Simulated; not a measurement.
# SnRb2I6, a composed functional: a self-consistent calculation at fixed positions

Program: an electronic-structure code (development build), plane waves with its own PAW datasets. The cell is strained, with displaced atoms. It was generated, and needn't be a real material.

## Input

Lengths are in Å, energies in eV and positions fractional. Keys for the starting density, mixing and convergence are left out.

```yaml
crystal:
  lattice:
    - [-0.304658, 5.978356, 6.096646]
    - [5.655054, -0.189918, 5.981906]
    - [5.524548, 5.73311, -0.059413]
  atoms:
    - { symbol: Sn, position: [0.987986, 0.025141, 0.02463] }
    - { symbol: Rb, position: [0.256202, 0.212826, 0.259363] }
    - { symbol: Rb, position: [0.71794, 0.771628, 0.752589] }
    - { symbol: I, position: [0.771365, 0.222111, 0.237748] }
    - { symbol: I, position: [0.252107, 0.716827, 0.255588] }
    - { symbol: I, position: [0.206888, 0.764639, 0.77831] }
    - { symbol: I, position: [0.735872, 0.238247, 0.770505] }
    - { symbol: I, position: [0.26174, 0.232805, 0.73543] }
    - { symbol: I, position: [0.696816, 0.806071, 0.261371] }
kpoints:
  mp_grid: { grid: [3, 3, 3], shift: [0.0, 0.5, 0.5] }
magnetization:
  spin_polarized: false
scf:
  occupations: { method: methfessel_paxton, width: 0.0602 }
  lower_state_search: "off"
hamiltonian:
  pseudopotentials: { kind: paw }
  xc: { exchange: { rpw86: 0.74, pbe: 0.26 }, correlation: lyp }
basis:
  ecutwfc: 420
```

## Result

- Free energy: -57937.8784 eV per cell, -6437.5420 eV per atom (its zero depends on the PAW datasets)
- Energy extrapolated to zero smearing: -57937.8784 eV per cell
- Valence electrons: 134
- k-points at the start of the run: 14
- Spin: not polarised

Electrons near each atom are the smooth valence density's integral over a sphere (radii in Å: Sn 1.40, Rb 1.40, I 1.40). The spheres may overlap, only waves up to 11 Å⁻¹ are summed, and the values aren't ionic charges.

| Atom | Electrons |
|---|---|
| Sn 1 | 12.29 |
| Rb 2 | 7.40 |
| Rb 3 | 7.40 |
| I 4 | 15.25 |
| I 5 | 15.06 |
| I 6 | 15.05 |
| I 7 | 15.09 |
| I 8 | 15.07 |
| I 9 | 15.10 |

Long-wave Fourier components of the smooth valence density, as the integral over the cell of the density times exp(-iG·r), in electrons:

| h k l | d, Å | Re | Im |
|---|---|---|---|
| 1 0 0 | 7.091 | 8.86 | 0.33 |
| 0 1 0 | 6.912 | 23.7 | -2.58 |
| 0 0 1 | 6.700 | 14.4 | -2.10 |
| 1 1 1 | 6.608 | 18.0 | -2.28 |
| 1 1 0 | 6.067 | 26.4 | 5.41 |
| 1 0 1 | 5.938 | 26.4 | 4.36 |
| 0 1 1 | 5.729 | 25.8 | -4.86 |
| 1 -1 0 | 4.285 | -6.23 | 10.6 |
| 2 1 1 | 4.260 | -4.44 | -3.72 |
| 0 1 -1 | 4.228 | -3.48 | 0.93 |
| 1 0 -1 | 4.227 | -2.03 | 0.87 |
| 1 2 1 | 4.106 | -3.91 | 3.55 |
| 1 1 2 | 3.978 | -4.64 | -3.08 |
| 2 1 0 | 3.696 | 19.7 | 1.63 |

This state isn't known to be the ground state.
